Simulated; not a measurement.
# Pb4Se4, LDA: a self-consistent calculation at fixed positions

Program: an electronic-structure code (development build), plane waves with its own PAW datasets. The cell is strained, with displaced atoms. It was generated, and needn't be a real material.

## Input

Lengths are in Å, energies in eV and positions fractional. Keys for the starting density, mixing and convergence are left out.

```yaml
crystal:
  lattice:
    - [-2.98891, 2.96206, 5.957378]
    - [2.988216, -2.969394, 5.960698]
    - [2.973533, 2.950697, -0.002007]
  atoms:
    - { symbol: Pb, position: [0.044036, 0.980077, 0.96241] }
    - { symbol: Pb, position: [0.001135, 0.49038, 0.484355] }
    - { symbol: Pb, position: [0.476692, 0.985389, 0.517111] }
    - { symbol: Pb, position: [0.443245, 0.530352, 0.973867] }
    - { symbol: Se, position: [0.233405, 0.24304, 0.968168] }
    - { symbol: Se, position: [0.218527, 0.732366, 0.537841] }
    - { symbol: Se, position: [0.750001, 0.223393, 0.506523] }
    - { symbol: Se, position: [0.706485, 0.804404, 0.959752] }
kpoints:
  mp_grid: { grid: [3, 3, 4], shift: [0.5, 0.0, 0.5] }
magnetization:
  spin_polarized: false
scf:
  occupations: { method: fermi_dirac }
  lower_state_search: "off"
hamiltonian:
  pseudopotentials: { kind: paw }
  xc: lda
basis:
  ecutwfc: 420
```

## Result

- Free energy: -67944.4727 eV per cell, -8493.0591 eV per atom (its zero depends on the PAW datasets)
- Energy extrapolated to zero smearing: -67944.4671 eV per cell
- Valence electrons: 120
- k-points at the start of the run: 18
- Spin: not polarised

Electrons near each atom are the smooth valence density's integral over a sphere (radii in Å: Pb 1.40, Se 1.40). The spheres may overlap, only waves up to 11 Å⁻¹ are summed, and the values aren't ionic charges.

| Atom | Electrons |
|---|---|
| Pb 1 | 12.09 |
| Pb 2 | 11.95 |
| Pb 3 | 12.07 |
| Pb 4 | 12.01 |
| Se 5 | 15.10 |
| Se 6 | 15.28 |
| Se 7 | 14.90 |
| Se 8 | 15.04 |

Long-wave Fourier components of the smooth valence density, as its integral over the cell times exp(-iG·r), in electrons:

| h k l | d, Å | Re | Im |
|---|---|---|---|
| 0 1 0 | 6.880 | 6.54 | 3.37 |
| 1 0 0 | 6.875 | 0.86 | -9.38 |
| 1 1 0 | 5.959 | -0.62 | 2.42 |
| 1 -1 0 | 4.210 | -4.36 | 10.7 |
| 0 0 1 | 4.189 | -0.56 | 13.3 |
| 1 2 0 | 3.594 | -7.68 | -1.44 |
| 2 1 0 | 3.592 | 3.08 | -3.85 |
| 1 0 -1 | 3.588 | -7.19 | -3.88 |
| 0 1 1 | 3.587 | 0.25 | 5.10 |
| 0 1 -1 | 3.569 | 7.17 | -1.44 |
| 1 0 1 | 3.566 | -1.29 | -6.14 |
| 0 2 0 | 3.440 | -10.9 | 1.46 |
| 2 0 0 | 3.437 | -14.3 | -9.72 |
| 1 1 -1 | 3.429 | -12.0 | -4.90 |

This state isn't known to be the ground state.
